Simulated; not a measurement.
# Sb4In4LuNi5, PBE: a self-consistent calculation at fixed positions

Program: an electronic-structure code (development build), plane waves with its own PAW datasets. The cell is a stack of two films. It was generated, and needn't be a real material.

## Input

Lengths are in Å, energies in eV and positions fractional. Keys for the starting density, mixing and convergence are left out.

```yaml
crystal:
  lattice:
    - [4.834779, 0.053469, -0.009438]
    - [-2.463695, -4.25367, 0.055208]
    - [-0.038028, -0.234907, 19.505575]
  atoms:
    - { symbol: Sb, position: [0.81191, 0.254333, 0.115073] }
    - { symbol: Sb, position: [0.135582, 0.91708, 0.307784] }
    - { symbol: Sb, position: [0.451195, 0.576196, 0.492771] }
    - { symbol: Sb, position: [0.838616, 0.257459, 0.680362] }
    - { symbol: In, position: [0.457684, 0.592393, 0.076077] }
    - { symbol: In, position: [0.82439, 0.270387, 0.257528] }
    - { symbol: In, position: [0.144894, 0.918423, 0.44202] }
    - { symbol: In, position: [0.471055, 0.56645, 0.633004] }
    - { symbol: Lu, position: [0.099369, 0.738291, 0.933844] }
    - { symbol: Ni, position: [0.584339, 0.718588, 0.826071] }
    - { symbol: Ni, position: [0.085364, 0.22619, 0.825773] }
    - { symbol: Ni, position: [0.603434, 0.251878, 0.825165] }
    - { symbol: Ni, position: [0.784754, 0.102573, 0.93566] }
    - { symbol: Ni, position: [0.423366, 0.366119, 0.926145] }
kpoints:
  mp_grid: { grid: [4, 4, 1], shift: [0.0, 0.0, 0.5] }
magnetization:
  spin_polarized: false
scf:
  occupations: { method: fermi_dirac }
  lower_state_search: "off"
hamiltonian:
  pseudopotentials: { kind: paw }
  xc: pbe
basis:
  ecutwfc: 420
```

## Result

- Free energy: -92258.3528 eV per cell, -6589.8823 eV per atom (its zero depends on the PAW datasets)
- Energy extrapolated to zero smearing: -92258.1056 eV per cell
- Valence electrons: 227
- k-points at the start of the run: 10
- Spin: not polarised

Electrons near each atom are the smooth valence density's integral over a sphere (radii in Å: Sb 1.40, In 1.40, Lu 1.40, Ni 1.38). The spheres may overlap, only waves up to 11 Å⁻¹ are summed, and the values aren't ionic charges.

| Atom | Electrons |
|---|---|
| Sb 1 | 13.12 |
| Sb 2 | 13.16 |
| Sb 3 | 13.12 |
| Sb 4 | 13.02 |
| In 5 | 11.39 |
| In 6 | 11.42 |
| In 7 | 11.46 |
| In 8 | 11.44 |
| Lu 9 | 22.85 |
| Ni 10 | 17.53 |
| Ni 11 | 17.62 |
| Ni 12 | 17.62 |
| Ni 13 | 17.52 |
| Ni 14 | 17.69 |

Long-wave Fourier components of the smooth valence density, as its integral over the cell times exp(-iG·r), in electrons:

| h k l | d, Å | Re | Im |
|---|---|---|---|
| 0 0 1 | 19.501 | 54.6 | 48.1 |
| 0 0 2 | 9.751 | 7.13 | 59.9 |
| 0 0 3 | 6.500 | -22.9 | 33.3 |
| 0 0 4 | 4.875 | -25.6 | 6.77 |
| 1 -1 0 | 4.236 | 2.61 | 17.0 |
| 0 1 0 | 4.225 | -11.0 | -23.7 |
| 1 0 0 | 4.157 | -8.04 | 10.2 |
| 1 -1 -1 | 4.153 | 7.12 | -8.20 |
| 0 1 1 | 4.150 | 12.3 | -34.7 |
| 1 -1 1 | 4.127 | -32.1 | 22.5 |
| 0 1 -1 | 4.109 | -16.5 | -5.74 |
| 1 0 1 | 4.073 | -8.76 | -5.48 |
| 1 0 -1 | 4.058 | 11.0 | 38.2 |
| 0 1 2 | 3.911 | -14.5 | 54.9 |

This state isn't known to be the ground state.
